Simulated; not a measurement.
# Eu2Si2Al2, PBE with spin-orbit coupling: a self-consistent calculation at fixed positions

Program: an electronic-structure code (development build), plane waves with its own PAW datasets. The cell is a known structure type with other elements put in, at an estimated volume. It was generated, and needn't be a real material.

## Input

Lengths are in Å, energies in eV and positions fractional. Keys for the starting density, mixing and convergence are left out.

```yaml
crystal:
  lattice:
    - [4.08186208, 0.0, 0.0]
    - [2.04093055, -5.26142218, 0.0]
    - [0.0, 0.0, -5.83296834]
  atoms:
    - { symbol: Eu, position: [0.3058, 0.3884, 0.75], spin: 7, spin_axis: [0.0, 0.0, -1.0] }
    - { symbol: Eu, position: [0.6942, 0.6116, 0.25], spin: -7, spin_axis: [0.0, 0.0, -1.0] }
    - { symbol: Si, position: [0.5992, 0.8016, 0.75] }
    - { symbol: Si, position: [0.4008, 0.1984, 0.25] }
    - { symbol: Al, position: [0.0, 0.0, 0.0] }
    - { symbol: Al, position: [0.0, 0.0, 0.5] }
kpoints:
  mp_grid: { grid: [5, 4, 3], shift: [0.5, 0.5, 0.0] }
magnetization:
  noncollinear: true
  spin_orbit: true
scf:
  occupations: { method: fermi_dirac }
hamiltonian:
  pseudopotentials: { kind: paw_fr }
  xc: pbe
basis:
  ecutwfc: 420
```

## Result

- Free energy: -19900.9136 eV per cell, -3316.8189 eV per atom (its zero depends on the PAW datasets)
- Energy extrapolated to zero smearing: -19900.7975 eV per cell
- Valence electrons: 48
- k-points at the start of the run: 40
- Spin: spinor wavefunctions
- Total spin moment of the cell: about (0.0, 0.0, 0.0) μB

Electrons near each atom are the smooth valence density's integral over a sphere (radii in Å: Eu 1.40, Si 1.40, Al 1.40). The spheres may overlap, only waves up to 11 Å⁻¹ are summed, and the values aren't ionic charges. The spin moments are the program's own, under a smooth weight round each atom that overlaps its neighbours', so an atom can show some of a neighbour's spin and they needn't add up to the total.

| Atom | Electrons | Spin moment (x, y, z), μB |
|---|---|---|
| Eu 1 | 14.84 | 0.00, 0.00, -6.18 |
| Eu 2 | 14.84 | 0.00, 0.00, 6.18 |
| Si 3 | 3.32 | 0.00, 0.00, 0.00 |
| Si 4 | 3.32 | 0.00, 0.00, 0.00 |
| Al 5 | 2.08 | 0.00, 0.00, 0.00 |
| Al 6 | 2.08 | 0.00, 0.00, 0.00 |

Long-wave Fourier components of the smooth valence density, as the integral over the cell of the density times exp(-iG·r), in electrons:

| h k l | d, Å | Re | Im |
|---|---|---|---|
| 0 1 0 | 5.261 | -15.7 | 0.00 |
| 0 1 1 | 3.907 | 11.6 | 0.00 |
| 0 1 -1 | 3.907 | -11.6 | 0.00 |
| 1 0 0 | 3.806 | -8.83 | 0.00 |
| 1 1 0 | 3.806 | -8.83 | 0.00 |
| 1 0 1 | 3.187 | 17.6 | 0.00 |
| 1 0 -1 | 3.187 | -17.6 | 0.00 |
| 1 1 1 | 3.187 | -17.6 | 0.00 |
| 1 1 -1 | 3.187 | 17.6 | 0.00 |
| 0 0 2 | 2.917 | -20.0 | 0.00 |
| 1 2 0 | 2.660 | 15.8 | 0.00 |
| 1 -1 0 | 2.660 | 15.8 | 0.00 |
| 0 2 0 | 2.631 | 2.13 | 0.00 |
| 0 1 2 | 2.551 | 12.5 | 0.00 |

This state isn't known to be the ground state.
